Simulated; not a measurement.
# Ni4Si2O8, PBE +U: a self-consistent calculation at fixed positions

Program: an electronic-structure code (development build), plane waves with its own PAW datasets. The cell is strained, with displaced atoms. It was generated, and needn't be a real material.

## Input

Lengths are in Å, energies in eV and positions fractional. Keys for the starting density, mixing and convergence are left out.

```yaml
crystal:
  lattice:
    - [0.022083, 3.946031, 3.928822]
    - [4.11579, -0.064679, 4.015584]
    - [4.106192, 4.023195, -0.055081]
  atoms:
    - { symbol: Ni, position: [0.504886, 0.499789, 0.498051] }
    - { symbol: Ni, position: [0.006115, 0.496438, 0.489788] }
    - { symbol: Ni, position: [0.489565, 0.500656, 0.000989] }
    - { symbol: Ni, position: [0.494464, 0.005701, 0.494191] }
    - { symbol: Si, position: [0.124165, 0.132083, 0.122826] }
    - { symbol: Si, position: [0.876736, 0.873346, 0.881674] }
    - { symbol: O, position: [0.243277, 0.249706, 0.235438] }
    - { symbol: O, position: [0.21877, 0.769034, 0.760997] }
    - { symbol: O, position: [0.238374, 0.249116, 0.770061] }
    - { symbol: O, position: [0.769719, 0.226803, 0.745768] }
    - { symbol: O, position: [0.770034, 0.246575, 0.239479] }
    - { symbol: O, position: [0.76849, 0.740095, 0.753245] }
    - { symbol: O, position: [0.238103, 0.774895, 0.243886] }
    - { symbol: O, position: [0.757767, 0.748691, 0.234664] }
kpoints:
  mp_grid: { grid: [4, 4, 4], shift: [0.5, 0.0, 0.0] }
magnetization:
  spin_polarized: true
scf:
  occupations: { method: fermi_dirac }
hamiltonian:
  pseudopotentials: { kind: paw }
  xc: pbe
  hubbard:
    projectors: all-electron-ortho-atomic
    sites: [{ species: Ni, l: d, u_eff: 4.44 }]
basis:
  ecutwfc: 420
```

## Result

- Free energy: -29167.6152 eV per cell, -2083.4011 eV per atom (its zero depends on the PAW datasets)
- Energy extrapolated to zero smearing: -29167.6152 eV per cell
- Valence electrons: 128
- k-points at the start of the run: 32
- Spin: collinear
- Total spin moment of the cell: about -8.0 μB

Electrons near each atom are the smooth valence density's integral over a sphere (radii in Å: Ni 1.38, Si 1.40, O 0.95). The spheres may overlap, only waves up to 11 Å⁻¹ are summed, and the values aren't ionic charges. The spin moments are the program's own, from other spheres that don't overlap.

| Atom | Electrons | Spin moment, μB |
|---|---|---|
| Ni 1 | 17.57 | -1.66 |
| Ni 2 | 17.74 | -1.66 |
| Ni 3 | 17.60 | -1.65 |
| Ni 4 | 17.53 | -1.67 |
| Si 5 | 6.89 | -0.01 |
| Si 6 | 6.80 | -0.01 |
| O 7 | 5.91 | -0.10 |
| O 8 | 5.92 | -0.10 |
| O 9 | 5.85 | -0.11 |
| O 10 | 5.84 | -0.12 |
| O 11 | 5.87 | -0.11 |
| O 12 | 5.81 | -0.12 |
| O 13 | 5.83 | -0.12 |
| O 14 | 5.86 | -0.11 |

Long-wave Fourier components of the smooth valence density, as its integral over the cell times exp(-iG·r), in electrons:

| h k l | d, Å | Re | Im |
|---|---|---|---|
| 0 1 0 | 4.726 | -26.3 | -0.96 |
| 0 0 1 | 4.711 | -25.6 | -1.86 |
| 1 1 1 | 4.623 | 25.8 | 2.44 |
| 1 0 0 | 4.590 | -23.8 | -1.68 |
| 0 1 1 | 4.100 | -0.12 | 1.67 |
| 1 0 1 | 4.015 | 0.19 | -0.24 |
| 1 1 0 | 3.998 | -0.10 | 0.14 |
| 0 1 -1 | 2.884 | 1.70 | -0.10 |
| 1 2 1 | 2.874 | -1.65 | -0.73 |
| 1 1 2 | 2.873 | -1.65 | -1.45 |
| 1 -1 0 | 2.864 | 1.96 | -0.74 |
| 1 0 -1 | 2.851 | 1.83 | -1.87 |
| 2 1 1 | 2.784 | -1.52 | -2.73 |
| 0 2 1 | 2.473 | -25.2 | -1.00 |

This state isn't known to be the ground state.
